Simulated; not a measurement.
# Ho4Au6Sn4, PBEsol +U: a self-consistent calculation at fixed positions

Program: an electronic-structure code (development build), plane waves with its own PAW datasets. The cell is a known structure type with other elements put in, then strained and with its atoms displaced. It was generated, and needn't be a real material.

## Input

Lengths are in Å, energies in eV and positions fractional. Keys for the starting density, mixing and convergence are left out.

```yaml
crystal:
  lattice:
    - [4.951824, -0.043272, 0.015891]
    - [-2.513387, 4.351074, -0.081705]
    - [-2.436306, 1.18556, 15.62882]
  atoms:
    - { symbol: Ho, position: [0.420633, 0.624927, 0.277983] }
    - { symbol: Ho, position: [0.537606, 0.400752, 0.743502] }
    - { symbol: Ho, position: [0.544323, 0.500925, 0.493457] }
    - { symbol: Ho, position: [0.923844, 0.990142, 0.01978] }
    - { symbol: Au, position: [0.061458, 0.922075, 0.201916] }
    - { symbol: Au, position: [0.96601, 0.131725, 0.810134] }
    - { symbol: Au, position: [0.173502, 0.769212, 0.617182] }
    - { symbol: Au, position: [0.836886, 0.172761, 0.391696] }
    - { symbol: Au, position: [0.37603, 0.626451, 0.077729] }
    - { symbol: Au, position: [0.62781, 0.315681, 0.938385] }
    - { symbol: Sn, position: [0.176917, 0.872461, 0.389405] }
    - { symbol: Sn, position: [0.938904, 0.174877, 0.639025] }
    - { symbol: Sn, position: [0.312699, 0.769003, 0.884049] }
    - { symbol: Sn, position: [0.669022, 0.282938, 0.151178] }
kpoints:
  mp_grid: { grid: [4, 4, 2], shift: [0.5, 0.5, 0.5] }
magnetization:
  spin_polarized: false
scf:
  occupations: { method: fermi_dirac }
hamiltonian:
  pseudopotentials: { kind: paw }
  xc: pbesol
  hubbard:
    projectors: all-electron-ortho-atomic
    sites: [{ species: Ho, l: f, u: 3.82, j: 0.63 }]
basis:
  ecutwfc: 420
```

## Result

- Free energy: -146663.3775 eV per cell, -10475.9555 eV per atom (its zero depends on the PAW datasets)
- Energy extrapolated to zero smearing: -146663.0378 eV per cell
- Valence electrons: 254
- k-points at the start of the run: 16
- Spin: not polarised

Electrons near each atom are the smooth valence density's integral over a sphere (radii in Å: Ho 1.40, Au 1.40, Sn 1.40). The spheres may overlap, only waves up to 11 Å⁻¹ are summed, and the values aren't ionic charges.

| Atom | Electrons |
|---|---|
| Ho 1 | 18.96 |
| Ho 2 | 18.95 |
| Ho 3 | 18.86 |
| Ho 4 | 19.05 |
| Au 5 | 17.91 |
| Au 6 | 17.90 |
| Au 7 | 17.82 |
| Au 8 | 17.84 |
| Au 9 | 17.91 |
| Au 10 | 17.90 |
| Sn 11 | 12.33 |
| Sn 12 | 12.37 |
| Sn 13 | 12.25 |
| Sn 14 | 12.20 |

Eigenvalues of the Hubbard occupation matrices (for one spin):

- Ho 1 4f: 0.03 0.35 0.98 0.99 1.00 1.00 1.00
- Ho 2 4f: 0.03 0.33 0.99 0.99 1.00 1.00 1.00
- Ho 3 4f: 0.02 0.37 0.99 0.99 1.00 1.00 1.00
- Ho 4 4f: 0.04 0.29 0.99 0.99 0.99 1.00 1.00

Long-wave Fourier components of the smooth valence density, as its integral over the cell times exp(-iG·r), in electrons:

| h k l | d, Å | Re | Im |
|---|---|---|---|
| 0 0 1 | 15.654 | 12.1 | -4.77 |
| 0 0 2 | 7.827 | -1.49 | 1.97 |
| 0 0 3 | 5.218 | 5.80 | -8.64 |
| 0 1 0 | 4.322 | 1.72 | -3.85 |
| 1 -1 -1 | 4.303 | -6.63 | 7.21 |
| 1 -1 0 | 4.275 | 17.1 | 8.99 |
| 1 0 0 | 4.244 | -4.37 | -0.57 |
| 0 1 1 | 4.229 | 39.0 | -10.0 |
| 1 0 -1 | 4.206 | 3.18 | 2.90 |
| 0 1 -1 | 4.107 | -13.9 | 0.73 |
| 1 -1 -2 | 4.033 | 3.74 | 6.78 |
| 1 0 1 | 3.994 | -8.36 | 10.9 |
| 1 -1 1 | 3.966 | 12.9 | 4.42 |
| 0 0 4 | 3.913 | -4.82 | 5.69 |

This state isn't known to be the ground state.
